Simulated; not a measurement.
# Y8Ag8, a composed functional: a self-consistent calculation at fixed positions

Program: an electronic-structure code (development build), plane waves with its own PAW datasets. The cell is a slab in vacuum. It was generated, and needn't be a real material.

## Input

Lengths are in Å, energies in eV and positions fractional. Keys for the starting density, mixing and convergence are left out.

```yaml
crystal:
  lattice:
    - [5.094062, 0.0, 0.0]
    - [-0.049931, -3.546692, 0.0]
    - [0.0, 0.0, 27.630755]
  atoms:
    - { symbol: "Y", position: [0.755056, 0.970604, 0.037489] }
    - { symbol: "Y", position: [0.217646, 0.981966, 0.13807] }
    - { symbol: "Y", position: [0.694777, 0.013094, 0.21934] }
    - { symbol: "Y", position: [0.21428, 0.003094, 0.322401] }
    - { symbol: "Y", position: [0.717343, 0.031214, 0.404717] }
    - { symbol: "Y", position: [0.24821, 0.995896, 0.510834] }
    - { symbol: "Y", position: [0.710779, 0.99605, 0.602119] }
    - { symbol: "Y", position: [0.194973, 0.982182, 0.698426] }
    - { symbol: Ag, position: [0.261294, 0.505322, 0.046271] }
    - { symbol: Ag, position: [0.72498, 0.510823, 0.135384] }
    - { symbol: Ag, position: [0.198896, 0.450111, 0.231175] }
    - { symbol: Ag, position: [0.785296, 0.460117, 0.331402] }
    - { symbol: Ag, position: [0.193198, 0.501585, 0.410491] }
    - { symbol: Ag, position: [0.719814, 0.521742, 0.505293] }
    - { symbol: Ag, position: [0.168731, 0.512428, 0.599327] }
    - { symbol: Ag, position: [0.735555, 0.447122, 0.692391] }
kpoints:
  mp_grid: { grid: [4, 5, 1], shift: [0.5, 0.5, 0.0] }
magnetization:
  spin_polarized: false
scf:
  occupations: { method: fermi_dirac, width: 0.0212 }
  lower_state_search: "off"
hamiltonian:
  pseudopotentials: { kind: paw }
  xc: { exchange: { rpw86: 0.46, rpbe: 0.54 }, correlation: lyp }
basis:
  ecutwfc: 420
```

## Result

- Free energy: -91856.6681 eV per cell, -5741.0418 eV per atom (its zero depends on the PAW datasets)
- Energy extrapolated to zero smearing: -91856.6541 eV per cell
- Valence electrons: 240
- k-points at the start of the run: 10
- Spin: not polarised

Electrons near each atom are the smooth valence density's integral over a sphere (radii in Å: Y 1.40, Ag 1.40). The spheres may overlap, only waves up to 11 Å⁻¹ are summed, and the values aren't ionic charges.

| Atom | Electrons |
|---|---|
| Y 1 | 8.79 |
| Y 2 | 8.89 |
| Y 3 | 8.90 |
| Y 4 | 8.96 |
| Y 5 | 9.00 |
| Y 6 | 8.86 |
| Y 7 | 8.88 |
| Y 8 | 8.81 |
| Ag 9 | 18.11 |
| Ag 10 | 18.23 |
| Ag 11 | 18.21 |
| Ag 12 | 18.33 |
| Ag 13 | 18.20 |
| Ag 14 | 18.15 |
| Ag 15 | 18.20 |
| Ag 16 | 18.13 |

Long-wave Fourier components of the smooth valence density, as the integral over the cell of the density times exp(-iG·r), in electrons:

| h k l | d, Å | Re | Im |
|---|---|---|---|
| 0 0 1 | 27.631 | -50.5 | -55.5 |
| 0 0 2 | 13.815 | 4.19 | -50.4 |
| 0 0 3 | 9.210 | 21.3 | -18.8 |
| 0 0 4 | 6.908 | -10.1 | -0.37 |
| 0 0 5 | 5.526 | -4.54 | -6.56 |
| 1 0 0 | 5.094 | 14.3 | 2.97 |
| 1 0 1 | 5.009 | -15.6 | -10.4 |
| 1 0 -1 | 5.009 | -3.75 | -2.89 |
| 1 0 2 | 4.779 | -4.82 | -3.94 |
| 1 0 -2 | 4.779 | -7.56 | -10.2 |
| 0 0 6 | 4.605 | 8.97 | -34.3 |
| 1 0 3 | 4.457 | 19.7 | 1.59 |
| 1 0 -3 | 4.457 | 1.55 | -8.18 |
| 1 0 4 | 4.100 | -15.5 | -8.62 |

This state isn't known to be the ground state.
